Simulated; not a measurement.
# Br6C2H2, PBE with spin-orbit coupling: a self-consistent calculation at fixed positions

Program: an electronic-structure code (development build), plane waves with its own PAW datasets. The cell matches entry 1504396 of the Crystallography Open Database, at 0.974 times its volume per atom.

## Input

Lengths are in Å, energies in eV and positions fractional. Keys for the starting density, mixing and convergence are left out.

```yaml
crystal:
  lattice:
    - [3.134153, 5.42851, 0.0]
    - [-3.134153, 5.42851, 0.0]
    - [0.0, 0.0, 7.222099]
  atoms:
    - { symbol: Br, position: [0.69118, 0.94259, 0.0] }
    - { symbol: Br, position: [0.05741, 0.63377, 0.5] }
    - { symbol: Br, position: [0.36623, 0.69118, 0.0] }
    - { symbol: Br, position: [0.30882, 0.05741, 0.5] }
    - { symbol: Br, position: [0.94259, 0.36623, 0.0] }
    - { symbol: Br, position: [0.63377, 0.30882, 0.5] }
    - { symbol: C, position: [0.6667, 0.6666, 0.084] }
    - { symbol: C, position: [0.3334, 0.3333, 0.584] }
    - { symbol: H, position: [0.6667, 0.6666, 0.232] }
    - { symbol: H, position: [0.3334, 0.3333, 0.732] }
kpoints:
  mp_grid: { grid: [4, 4, 3], shift: [0.0, 0.0, 0.5] }
magnetization:
  noncollinear: true
  spin_orbit: true
scf:
  occupations: { method: fermi_dirac }
hamiltonian:
  pseudopotentials: { kind: paw_fr }
  xc: pbe
basis:
  ecutwfc: 420
```

## Result

- Free energy: -17234.1215 eV per cell, -1723.4121 eV per atom (its zero depends on the PAW datasets)
- Energy extrapolated to zero smearing: -17234.1215 eV per cell
- Valence electrons: 52
- k-points at the start of the run: 26
- Spin: spinor wavefunctions, with every site's spin moment under 0.01 μB

Electrons near each atom are the smooth valence density's integral over a sphere (radii in Å: Br 1.40, C 1.06, H 0.66). The spheres may overlap, only waves up to 11 Å⁻¹ are summed, and the values aren't ionic charges.

| Atom | Electrons |
|---|---|
| Br 1 | 6.20 |
| Br 2 | 6.20 |
| Br 3 | 6.20 |
| Br 4 | 6.20 |
| Br 5 | 6.20 |
| Br 6 | 6.20 |
| C 7 | 4.15 |
| C 8 | 4.15 |
| H 9 | 0.90 |
| H 10 | 0.90 |

Long-wave Fourier components of the smooth valence density, as its integral over the cell times exp(-iG·r), in electrons:

| h k l | d, Å | Re | Im |
|---|---|---|---|
| 0 1 0 | 5.428 | -5.07 | 0.00 |
| 1 0 0 | 5.428 | -5.07 | 0.00 |
| 1 1 0 | 5.428 | -5.07 | 0.00 |
| 0 1 1 | 4.339 | 3.77 | 9.42 |
| 0 1 -1 | 4.339 | -3.77 | 9.42 |
| 1 0 1 | 4.339 | 3.77 | 9.42 |
| 1 0 -1 | 4.339 | -3.77 | 9.42 |
| 1 1 1 | 4.339 | -3.77 | -9.42 |
| 1 1 -1 | 4.339 | 3.77 | -9.42 |
| 0 0 2 | 3.611 | 23.3 | -5.18 |
| 1 -1 0 | 3.134 | -2.38 | 0.00 |
| 1 2 0 | 3.134 | -2.38 | 0.00 |
| 2 1 0 | 3.134 | -2.38 | 0.00 |
| 0 1 2 | 3.007 | -1.02 | 1.99 |

This state isn't known to be the ground state.
